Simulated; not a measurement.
# Eu2Au2Si2, PBE: a self-consistent calculation at fixed positions

Program: an electronic-structure code (development build), plane waves with its own PAW datasets. The cell is a known structure type with other elements put in, then strained and with its atoms displaced. It was generated, and needn't be a real material.

## Input

Lengths are in Å, energies in eV and positions fractional. Keys for the starting density, mixing and convergence are left out.

```yaml
crystal:
  lattice:
    - [-2.26425, 3.549312, 3.945793]
    - [4.530066, 0.030519, -0.027629]
    - [2.313142, 3.638683, -4.000836]
  atoms:
    - { symbol: Eu, position: [0.17827, 0.734, 0.778357], spin: 7.0 }
    - { symbol: Eu, position: [0.61976, 0.586666, 0.396163], spin: 7.0 }
    - { symbol: Au, position: [0.191671, 0.981125, 0.228876], spin: 0.0 }
    - { symbol: Au, position: [0.77584, 0.003128, 0.753156], spin: 0.0 }
    - { symbol: Si, position: [0.636805, 0.318975, 0.96901], spin: 0.0 }
    - { symbol: Si, position: [0.022825, 0.314642, 0.363368], spin: 0.0 }
kpoints:
  mp_grid: { grid: [4, 5, 4], shift: [0.5, 0.0, 0.0] }
magnetization:
  spin_polarized: true
scf:
  occupations: { method: fermi_dirac }
  lower_state_search: "off"
hamiltonian:
  pseudopotentials: { kind: paw }
  xc: pbe
basis:
  ecutwfc: 420
```

## Result

- Free energy: -45107.1773 eV per cell, -7517.8629 eV per atom (its zero depends on the PAW datasets)
- Energy extrapolated to zero smearing: -45107.0794 eV per cell
- Valence electrons: 80
- k-points at the start of the run: 40
- Spin: collinear
- Total spin moment of the cell: about 14.0 μB

Electrons near each atom are the smooth valence density's integral over a sphere (radii in Å: Eu 1.40, Au 1.40, Si 1.40). The spheres may overlap, only waves up to 11 Å⁻¹ are summed, and the values aren't ionic charges. The spin moments are the program's own, from other spheres that don't overlap.

| Atom | Electrons | Spin moment, μB |
|---|---|---|
| Eu 1 | 14.85 | 6.68 |
| Eu 2 | 14.86 | 6.65 |
| Au 3 | 17.94 | 0.00 |
| Au 4 | 17.97 | 0.00 |
| Si 5 | 3.18 | -0.01 |
| Si 6 | 3.37 | -0.01 |

Long-wave Fourier components of the smooth valence density, as its integral over the cell times exp(-iG·r), in electrons:

| h k l | d, Å | Re | Im |
|---|---|---|---|
| 0 0 1 | 5.362 | -5.19 | 3.79 |
| 1 0 0 | 5.282 | 5.24 | -0.43 |
| 1 0 -1 | 3.959 | 18.3 | -14.2 |
| 1 -1 -1 | 3.952 | 12.3 | 16.0 |
| 0 1 0 | 3.912 | 15.4 | 15.8 |
| 0 1 1 | 3.855 | 2.73 | 2.44 |
| 1 -1 0 | 3.809 | 4.61 | -6.04 |
| 1 0 1 | 3.594 | -5.73 | -2.17 |
| 1 -1 -2 | 2.788 | 6.67 | -3.54 |
| 2 -1 -1 | 2.748 | 12.9 | -1.21 |
| 0 1 -1 | 2.742 | 12.2 | -6.21 |
| 1 1 0 | 2.737 | 17.3 | -3.28 |
| 0 1 2 | 2.684 | -28.0 | -18.6 |
| 0 0 2 | 2.681 | -25.9 | 10.1 |

This state isn't known to be the ground state.
